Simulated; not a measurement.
# LaTl, r2SCAN: a self-consistent calculation at fixed positions

Program: an electronic-structure code (development build), plane waves with its own PAW datasets. The cell is a known structure type with other elements put in, then strained and with its atoms displaced. It was generated, and needn't be a real material.

## Input

Lengths are in Å, energies in eV and positions fractional. Keys for the starting density, mixing and convergence are left out.

```yaml
crystal:
  lattice:
    - [0.003356, 3.232168, 3.252356]
    - [3.284422, -0.057156, 3.312867]
    - [3.311237, 3.319494, -0.083971]
  atoms:
    - { symbol: La, position: [0.0054, 0.990252, 0.015804] }
    - { symbol: Tl, position: [0.483574, 0.614634, 0.45947] }
kpoints:
  mp_grid: { grid: [5, 5, 5], shift: [0.5, 0.0, 0.0] }
magnetization:
  spin_polarized: false
scf:
  occupations: { method: fermi_dirac }
  lower_state_search: "off"
hamiltonian:
  pseudopotentials: { kind: paw }
  xc: r2scan
basis:
  ecutwfc: 500
```

## Result

- Free energy: -17723.5260 eV per cell, -8861.7630 eV per atom (its zero depends on the PAW datasets)
- Energy extrapolated to zero smearing: -17723.4786 eV per cell
- Valence electrons: 24
- k-points at the start of the run: 63
- Spin: not polarised

Electrons near each atom are the smooth valence density's integral over a sphere (radii in Å: La 1.40, Tl 1.40). The spheres may overlap, only waves up to 11 Å⁻¹ are summed, and the values aren't ionic charges.

| Atom | Electrons |
|---|---|
| La 1 | 8.16 |
| Tl 2 | 11.45 |

Long-wave Fourier components of the smooth valence density, as its integral over the cell times exp(-iG·r), in electrons:

| h k l | d, Å | Re | Im |
|---|---|---|---|
| 0 0 1 | 3.896 | -2.82 | -2.79 |
| 0 1 0 | 3.854 | -0.93 | 6.12 |
| 1 1 1 | 3.767 | -2.55 | 2.65 |
| 1 0 0 | 3.761 | -3.07 | -1.07 |
| 1 1 0 | 3.322 | 10.8 | -4.35 |
| 1 0 1 | 3.302 | 11.6 | 2.10 |
| 0 1 1 | 3.296 | 11.3 | -3.60 |
| 0 1 -1 | 2.395 | 5.36 | -3.79 |
| 1 0 -1 | 2.348 | 7.31 | -0.59 |
| 1 1 2 | 2.343 | 7.27 | -0.94 |
| 1 2 1 | 2.332 | 4.67 | -4.35 |
| 1 -1 0 | 2.322 | 5.65 | 3.35 |
| 2 1 1 | 2.293 | 6.90 | -1.47 |
| 1 1 -1 | 2.031 | -0.95 | 3.15 |

This state isn't known to be the ground state.
